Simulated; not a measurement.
# O7Na6Sb2, a composed functional: a self-consistent calculation at fixed positions

Program: an electronic-structure code (development build), plane waves with its own PAW datasets. The cell is a crystal's, with a point defect. It was generated, and needn't be a real material.

## Input

Lengths are in Å, energies in eV and positions fractional. Keys for the starting density, mixing and convergence are left out.

```yaml
crystal:
  lattice:
    - [5.833777, 0.0073, -0.102223]
    - [0.008308, 6.676791, -0.019084]
    - [-1.901839, -0.017055, 5.249618]
  atoms:
    - { symbol: O, position: [0.223106, 0.335334, 0.475008] }
    - { symbol: O, position: [0.756783, 0.367919, 0.009938] }
    - { symbol: O, position: [0.799312, 0.632841, 0.550199] }
    - { symbol: O, position: [0.234943, 0.670817, 0.974339] }
    - { symbol: Na, position: [0.499633, 0.355146, 0.224709] }
    - { symbol: Na, position: [0.452192, 0.611308, 0.715864] }
    - { symbol: Sb, position: [0.072405, 0.141121, 0.257429] }
    - { symbol: Sb, position: [0.990416, 0.854138, 0.79256] }
    - { symbol: O, position: [0.229071, 0.111177, 0.960394] }
    - { symbol: O, position: [0.815834, 0.899169, 0.014144] }
    - { symbol: O, position: [0.202793, 0.928238, 0.476943] }
    - { symbol: Na, position: [0.531104, 0.876835, 0.24774] }
    - { symbol: Na, position: [0.515267, 0.106236, 0.746224] }
    - { symbol: Na, position: [0.005956, 0.591225, 0.276472] }
    - { symbol: Na, position: [0.024857, 0.407677, 0.771282] }
kpoints:
  mp_grid: { grid: [4, 3, 4], shift: [0.5, 0.5, 0.0] }
magnetization:
  spin_polarized: false
scf:
  occupations: { method: fermi_dirac }
  lower_state_search: "off"
hamiltonian:
  pseudopotentials: { kind: paw }
  xc: { exchange: rpbe, correlation: lda }
basis:
  ecutwfc: 420
```

## Result

- Free energy: -26147.7657 eV per cell, -1743.1844 eV per atom (its zero depends on the PAW datasets)
- Energy extrapolated to zero smearing: -26147.7349 eV per cell
- Valence electrons: 126
- k-points at the start of the run: 24
- Spin: not polarised

Electrons near each atom are the smooth valence density's integral over a sphere (radii in Å: O 0.95, Na 1.40, Sb 1.40). The spheres may overlap, only waves up to 11 Å⁻¹ are summed, and the values aren't ionic charges.

| Atom | Electrons |
|---|---|
| O 1 | 5.87 |
| O 2 | 5.59 |
| O 3 | 5.71 |
| O 4 | 5.81 |
| Na 5 | 8.39 |
| Na 6 | 8.35 |
| Sb 7 | 13.90 |
| Sb 8 | 13.78 |
| O 9 | 5.69 |
| O 10 | 5.79 |
| O 11 | 5.79 |
| Na 12 | 8.38 |
| Na 13 | 8.51 |
| Na 14 | 8.57 |
| Na 15 | 8.67 |

Long-wave Fourier components of the smooth valence density, as its integral over the cell times exp(-iG·r), in electrons:

| h k l | d, Å | Re | Im |
|---|---|---|---|
| 0 1 0 | 6.677 | 3.96 | 2.10 |
| 1 0 0 | 5.450 | 15.9 | -12.0 |
| 0 0 1 | 5.215 | 7.62 | 1.16 |
| 1 0 -1 | 4.698 | 4.22 | 4.94 |
| 1 1 0 | 4.223 | -6.62 | -0.62 |
| 1 -1 0 | 4.221 | 8.64 | -8.71 |
| 0 1 -1 | 4.121 | 16.0 | 0.32 |
| 0 1 1 | 4.099 | -5.13 | -3.35 |
| 1 1 -1 | 3.852 | 21.6 | 2.75 |
| 1 -1 -1 | 3.833 | -8.12 | 5.08 |
| 0 2 0 | 3.338 | 2.05 | 3.89 |
| 1 0 1 | 3.235 | 0.25 | 6.37 |
| 1 -1 1 | 2.915 | -2.27 | -2.70 |
| 1 1 1 | 2.908 | 1.06 | 9.54 |

This state isn't known to be the ground state.
